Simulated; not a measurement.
# Ga10Mn4, a composed functional +U: a self-consistent calculation at fixed positions

Program: an electronic-structure code (development build), plane waves with its own PAW datasets. The cell is a slab in vacuum. It was generated, and needn't be a real material.

## Input

Lengths are in Å, energies in eV and positions fractional. Keys for the starting density, mixing and convergence are left out.

```yaml
crystal:
  lattice:
    - [2.729864, 0.0, 0.0]
    - [0.242524, -8.784134, 0.0]
    - [0.0, 0.0, 25.16456278]
  atoms:
    - { symbol: Ga, position: [0.994457, 0.004051, 0.63498019] }
    - { symbol: Ga, position: [0.963746, 0.517315, 0.46469752] }
    - { symbol: Ga, position: [0.147498, 0.017442, 0.52775908] }
    - { symbol: Ga, position: [0.93232, 0.193469, 0.44150533] }
    - { symbol: Ga, position: [0.922727, 0.920894, 0.37561483] }
    - { symbol: Ga, position: [0.973224, 0.787894, 0.48078309] }
    - { symbol: Ga, position: [0.900693, 0.445531, 0.35658042] }
    - { symbol: Ga, position: [0.984271, 0.32139, 0.62689722] }
    - { symbol: Ga, position: [0.90181, 0.586244, 0.56728784] }
    - { symbol: Ga, position: [0.93902, 0.69407, 0.66222342] }
    - { symbol: Mn, position: [0.439047, 0.187518, 0.33777658] }
    - { symbol: Mn, position: [0.383371, 0.634641, 0.39358725] }
    - { symbol: Mn, position: [0.45054, 0.83525, 0.59089179] }
    - { symbol: Mn, position: [0.527421, 0.296971, 0.53051753] }
kpoints:
  mp_grid: { grid: [7, 2, 1], shift: [0.5, 0.5, 0.0] }
magnetization:
  spin_polarized: false
scf:
  occupations: { method: fermi_dirac, width: 0.0907 }
  lower_state_search: "off"
hamiltonian:
  pseudopotentials: { kind: paw }
  xc: { exchange: { rpw86: 0.49, slater: 0.51 }, correlation: pbesol }
  hubbard:
    projectors: all-electron-ortho-atomic
    sites: [{ species: Mn, l: d, u_eff: 6.14 }]
efield:
  axis: 3
  dipole_correction: true
basis:
  ecutwfc: 420
```

## Result

- Free energy: -52932.7927 eV per cell, -3780.9138 eV per atom (its zero depends on the PAW datasets)
- Energy extrapolated to zero smearing: -52932.7110 eV per cell
- Valence electrons: 190
- k-points at the start of the run: 7
- Spin: not polarised

Electrons near each atom are the smooth valence density's integral over a sphere (radii in Å: Ga 1.40, Mn 1.40). The spheres may overlap, only waves up to 11 Å⁻¹ are summed, and the values aren't ionic charges.

| Atom | Electrons |
|---|---|
| Ga 1 | 12.24 |
| Ga 2 | 12.31 |
| Ga 3 | 12.26 |
| Ga 4 | 11.97 |
| Ga 5 | 11.84 |
| Ga 6 | 12.18 |
| Ga 7 | 12.24 |
| Ga 8 | 11.86 |
| Ga 9 | 12.17 |
| Ga 10 | 11.98 |
| Mn 11 | 14.12 |
| Mn 12 | 14.63 |
| Mn 13 | 14.92 |
| Mn 14 | 14.26 |

Eigenvalues of the Hubbard occupation matrices (for one spin):

- Mn 11 3d: 0.04 0.07 0.89 0.96 0.96
- Mn 12 3d: 0.11 0.16 0.88 0.90 0.90
- Mn 13 3d: 0.15 0.23 0.85 0.88 0.90
- Mn 14 3d: 0.08 0.08 0.89 0.92 0.93

Long-wave Fourier components of the smooth valence density, as its integral over the cell times exp(-iG·r), in electrons:

| h k l | d, Å | Re | Im |
|---|---|---|---|
| 0 0 1 | 25.165 | -150 | -1.83 |
| 0 0 2 | 12.582 | 59.4 | 0.14 |
| 0 1 0 | 8.784 | -2.34 | 4.81 |
| 0 0 3 | 8.388 | 20.3 | 4.99 |
| 0 1 1 | 8.293 | -11.6 | 1.23 |
| 0 1 -1 | 8.293 | 16.6 | -11.2 |
| 0 1 2 | 7.202 | 10.1 | -6.65 |
| 0 1 -2 | 7.202 | -15.5 | 14.8 |
| 0 0 4 | 6.291 | -45.2 | -9.71 |
| 0 1 3 | 6.066 | 4.71 | 11.7 |
| 0 1 -3 | 6.066 | 0.18 | -11.1 |
| 0 1 4 | 5.115 | -15.6 | -15.2 |
| 0 1 -4 | 5.115 | 13.4 | -0.77 |
| 0 0 5 | 5.033 | 19.0 | 9.95 |

A later search on this cell and these settings reached a state 3.2 meV per atom lower, so the state above isn't the ground state.
